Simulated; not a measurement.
# ScF3, r2SCAN: a self-consistent calculation at fixed positions

Program: an electronic-structure code (development build), plane waves with its own PAW datasets. The cell matches entry 1010451 of the Crystallography Open Database, at 0.963 times its volume per atom.

## Input

Lengths are in Å, energies in eV and positions fractional. Keys for the starting density, mixing and convergence are left out.

```yaml
crystal:
  lattice:
    - [3.97131793, 0.0, 0.0]
    - [0.02945411, 3.97120932, 0.0]
    - [0.02945411, 0.02923688, 3.97110071]
  atoms:
    - { symbol: Sc, position: [0.0, 0.0, 0.0] }
    - { symbol: F, position: [0.5, 0.275, 0.725] }
    - { symbol: F, position: [0.725, 0.5, 0.275] }
    - { symbol: F, position: [0.275, 0.725, 0.5] }
kpoints:
  mp_grid: { grid: [5, 5, 5], shift: [0.0, 0.0, 0.0] }
magnetization:
  spin_polarized: false
scf:
  occupations: { method: gaussian, width: 0.0299 }
  lower_state_search: "off"
hamiltonian:
  pseudopotentials: { kind: paw }
  xc: r2scan
basis:
  ecutwfc: 500
```

## Result

- Free energy: -4571.2763 eV per cell, -1142.8191 eV per atom (its zero depends on the PAW datasets)
- Energy extrapolated to zero smearing: -4571.2763 eV per cell
- Valence electrons: 32
- k-points at the start of the run: 19
- Spin: not polarised

Electrons near each atom are the smooth valence density's integral over a sphere (radii in Å: Sc 1.40, F 0.96). The spheres may overlap, only waves up to 11 Å⁻¹ are summed, and the values aren't ionic charges.

| Atom | Electrons |
|---|---|
| Sc 1 | 8.82 |
| F 2 | 6.63 |
| F 3 | 6.63 |
| F 4 | 6.63 |

Long-wave Fourier components of the smooth valence density, as its integral over the cell times exp(-iG·r), in electrons:

| h k l | d, Å | Re | Im |
|---|---|---|---|
| 0 0 1 | 3.971 | -0.82 | 0.00 |
| 0 1 0 | 3.971 | -0.82 | 0.00 |
| 1 0 0 | 3.971 | -0.82 | 0.00 |
| 0 1 1 | 2.818 | 12.8 | 0.00 |
| 1 0 1 | 2.818 | 12.8 | 0.00 |
| 1 1 0 | 2.818 | 12.8 | 0.00 |
| 0 1 -1 | 2.798 | 2.28 | -8.99 |
| 1 0 -1 | 2.798 | 2.28 | 8.99 |
| 1 -1 0 | 2.798 | 2.28 | -8.99 |
| 1 1 1 | 2.310 | -8.78 | 0.00 |
| 1 1 -1 | 2.287 | 8.99 | 0.00 |
| 1 -1 1 | 2.287 | 8.99 | 0.00 |
| 1 -1 -1 | 2.287 | 8.99 | 0.00 |
| 0 0 2 | 1.986 | 0.46 | 0.00 |

This state isn't known to be the ground state.
